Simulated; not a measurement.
# CsInN3O6, r2SCAN: a self-consistent calculation at fixed positions

Program: an electronic-structure code (development build), plane waves with its own PAW datasets. The cell is a known structure type with other elements put in, then strained and with its atoms displaced. It was generated, and needn't be a real material.

## Input

Lengths are in Å, energies in eV and positions fractional. Keys for the starting density, mixing and convergence are left out.

```yaml
crystal:
  lattice:
    - [5.409739, -0.09282, 0.173621]
    - [-0.09282, 5.357303, 0.052615]
    - [0.173621, 0.052615, 5.453214]
  atoms:
    - { symbol: Cs, position: [0.003419, 0.9944, 0.004429] }
    - { symbol: In, position: [0.499442, 0.496676, 0.502426] }
    - { symbol: "N", position: [0.000169, 0.491539, 0.502205] }
    - { symbol: "N", position: [0.502155, 0.001263, 0.494903] }
    - { symbol: "N", position: [0.497467, 0.496742, 0.005993] }
    - { symbol: O, position: [0.999523, 0.232858, 0.50167] }
    - { symbol: O, position: [0.002189, 0.76011, 0.496567] }
    - { symbol: O, position: [0.48779, 0.988693, 0.241435] }
    - { symbol: O, position: [0.498247, 0.001364, 0.756865] }
    - { symbol: O, position: [0.234068, 0.496929, 0.012518] }
    - { symbol: O, position: [0.764657, 0.505761, 0.006] }
kpoints:
  mp_grid: { grid: [4, 4, 4], shift: [0.5, 0.0, 0.5] }
magnetization:
  spin_polarized: false
scf:
  occupations: { method: gaussian, width: 0.0965 }
  lower_state_search: "off"
hamiltonian:
  pseudopotentials: { kind: paw }
  xc: r2scan
basis:
  ecutwfc: 500
```

## Result

- Free energy: -15839.0251 eV per cell, -1439.9114 eV per atom (its zero depends on the PAW datasets)
- Energy extrapolated to zero smearing: -15838.9937 eV per cell
- Valence electrons: 73
- k-points at the start of the run: 32
- Spin: not polarised

Electrons near each atom are the smooth valence density's integral over a sphere (radii in Å: Cs 1.40, In 1.40, N 1.02, O 0.95). The spheres may overlap, only waves up to 11 Å⁻¹ are summed, and the values aren't ionic charges.

| Atom | Electrons |
|---|---|
| Cs 1 | 6.73 |
| In 2 | 11.20 |
| N 3 | 5.06 |
| N 4 | 5.07 |
| N 5 | 4.97 |
| O 6 | 5.60 |
| O 7 | 5.53 |
| O 8 | 5.60 |
| O 9 | 5.55 |
| O 10 | 5.56 |
| O 11 | 5.53 |

Long-wave Fourier components of the smooth valence density, as its integral over the cell times exp(-iG·r), in electrons:

| h k l | d, Å | Re | Im |
|---|---|---|---|
| 0 0 1 | 5.444 | -8.08 | -0.92 |
| 1 0 0 | 5.399 | -7.56 | -0.69 |
| 0 1 0 | 5.354 | -7.70 | 0.10 |
| 1 0 1 | 3.963 | 0.04 | -0.26 |
| 1 -1 0 | 3.871 | 0.08 | -0.40 |
| 0 1 1 | 3.858 | 0.16 | 0.86 |
| 0 1 -1 | 3.778 | -1.04 | 0.29 |
| 1 1 0 | 3.736 | -0.39 | -0.33 |
| 1 0 -1 | 3.716 | 0.80 | -0.06 |
| 1 -1 1 | 3.202 | 3.59 | -0.28 |
| 1 1 1 | 3.169 | 2.47 | -0.07 |
| 1 -1 -1 | 3.110 | 3.21 | -0.27 |
| 1 1 -1 | 2.999 | 2.73 | -0.03 |
| 0 0 2 | 2.722 | 25.5 | -1.36 |

This state isn't known to be the ground state.
